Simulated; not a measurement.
# NCH5, PBE: a self-consistent calculation at fixed positions

Program: an electronic-structure code (development build), plane waves with its own PAW datasets. The system is an isolated atom, molecule or cluster in a periodic box.

## Input

Lengths are in Å, energies in eV and positions fractional. Keys for the starting density, mixing and convergence are left out.

```yaml
crystal:
  lattice:
    - [11.534124, 0.0, 0.0]
    - [0.0, 12.601158, 0.0]
    - [0.0, 0.0, 12.636689]
  atoms:
    - { symbol: "N", position: [0.437859407, 0.546197503, 0.467223726] }
    - { symbol: C, position: [0.486022674, 0.457790615, 0.52770889] }
    - { symbol: H, position: [0.490055617, 0.60815756, 0.486904341] }
    - { symbol: H, position: [0.455294432, 0.529998347, 0.390740701] }
    - { symbol: H, position: [0.491489442, 0.479773962, 0.609259299] }
    - { symbol: H, position: [0.571907784, 0.441087704, 0.497804086] }
    - { symbol: H, position: [0.428092216, 0.39184244, 0.519351504] }
kpoints:
  mp_grid: { grid: [1, 1, 1], shift: [0.0, 0.0, 0.0] }
magnetization:
  spin_polarized: false
scf:
  occupations: { method: fixed }
  lower_state_search: "off"
hamiltonian:
  pseudopotentials: { kind: paw }
  xc: pbe
basis:
  ecutwfc: 420
```

## Result

- Free energy: -715.3059 eV per cell, -102.1866 eV per atom (its zero depends on the PAW datasets)
- Valence electrons: 14
- k-points at the start of the run: 1
- Spin: not polarised

Electrons near each atom are the smooth valence density's integral over a sphere (radii in Å: N 1.02, C 1.06, H 0.66). The spheres may overlap, only waves up to 11 Å⁻¹ are summed, and the values aren't ionic charges.

| Atom | Electrons |
|---|---|
| N 1 | 5.48 |
| C 2 | 4.77 |
| H 3 | 0.98 |
| H 4 | 0.99 |
| H 5 | 0.91 |
| H 6 | 0.90 |
| H 7 | 0.91 |

Long-wave Fourier components of the smooth valence density, as its integral over the cell times exp(-iG·r), in electrons:

| h k l | d, Å | Re | Im |
|---|---|---|---|
| 0 0 1 | 12.637 | -13.1 | -0.28 |
| 0 1 0 | 12.601 | -12.8 | 0.11 |
| 1 0 0 | 11.534 | -12.9 | -2.70 |
| 0 1 1 | 8.923 | 12.7 | 0.17 |
| 0 1 -1 | 8.923 | 11.1 | -0.35 |
| 1 0 1 | 8.519 | 11.6 | 2.71 |
| 1 0 -1 | 8.519 | 12.4 | 2.34 |
| 1 1 0 | 8.508 | 12.3 | 2.39 |
| 1 -1 0 | 8.508 | 11.3 | 2.52 |
| 1 1 1 | 7.058 | -11.7 | -2.60 |
| 1 1 -1 | 7.058 | -11.1 | -1.88 |
| 1 -1 1 | 7.058 | -9.39 | -2.31 |
| 1 -1 -1 | 7.058 | -11.6 | -2.36 |
| 0 0 2 | 6.318 | 10.6 | 0.56 |

This state isn't known to be the ground state.
